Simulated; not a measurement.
# Ba2Br2F2, PBE: a self-consistent calculation at fixed positions

Program: an electronic-structure code (development build), plane waves with its own PAW datasets. The cell is a slab in vacuum. It was generated, and needn't be a real material.

## Input

Lengths are in Å, energies in eV and positions fractional. Keys for the starting density, mixing and convergence are left out.

```yaml
crystal:
  lattice:
    - [4.441855, 0.0, 0.0]
    - [0.000539, 4.596686, 0.0]
    - [0.0, 0.0, 19.65172366]
  atoms:
    - { symbol: Ba, position: [0.246042, 0.198342, 0.57025293] }
    - { symbol: Ba, position: [0.760763, 0.741164, 0.42206782] }
    - { symbol: Br, position: [0.241045, 0.231606, 0.36389501] }
    - { symbol: Br, position: [0.737875, 0.684562, 0.63610499] }
    - { symbol: F, position: [0.758707, 0.243221, 0.4871025] }
    - { symbol: F, position: [0.238263, 0.754589, 0.49499729] }
kpoints:
  mp_grid: { grid: [4, 4, 1], shift: [0.0, 0.5, 0.0] }
magnetization:
  spin_polarized: false
scf:
  occupations: { method: fermi_dirac }
hamiltonian:
  pseudopotentials: { kind: paw }
  xc: pbe
basis:
  ecutwfc: 420
efield:
  axis: 3
  dipole_correction: true
```

## Result

- Free energy: -19094.8797 eV per cell, -3182.4799 eV per atom (its zero depends on the PAW datasets)
- Energy extrapolated to zero smearing: -19094.8797 eV per cell
- Valence electrons: 48
- k-points at the start of the run: 8
- Spin: not polarised

Electrons near each atom are the smooth valence density's integral over a sphere (radii in Å: Ba 1.40, Br 1.40, F 0.96). The spheres may overlap, only waves up to 11 Å⁻¹ are summed, and the values aren't ionic charges.

| Atom | Electrons |
|---|---|
| Ba 1 | 7.32 |
| Ba 2 | 7.35 |
| Br 3 | 6.11 |
| Br 4 | 6.09 |
| F 5 | 6.70 |
| F 6 | 6.71 |

Long-wave Fourier components of the smooth valence density, as the integral over the cell of the density times exp(-iG·r), in electrons:

| h k l | d, Å | Re | Im |
|---|---|---|---|
| 0 0 1 | 19.652 | -40.2 | -1.22 |
| 0 0 2 | 9.826 | 22.3 | 2.10 |
| 0 0 3 | 6.551 | -6.05 | -2.51 |
| 0 0 4 | 4.913 | -0.79 | 2.59 |
| 0 1 0 | 4.597 | 0.60 | -0.09 |
| 0 1 1 | 4.476 | -3.27 | -0.92 |
| 0 1 -1 | 4.476 | 1.41 | 1.08 |
| 1 0 0 | 4.442 | 1.26 | 0.00 |
| 1 0 1 | 4.333 | -3.04 | -0.51 |
| 1 0 -1 | 4.333 | 0.60 | 0.77 |
| 0 1 2 | 4.164 | 2.41 | 0.72 |
| 0 1 -2 | 4.164 | 0.70 | -0.93 |
| 1 0 2 | 4.048 | 0.87 | 0.42 |
| 1 0 -2 | 4.048 | 1.33 | -1.31 |

This state isn't known to be the ground state.
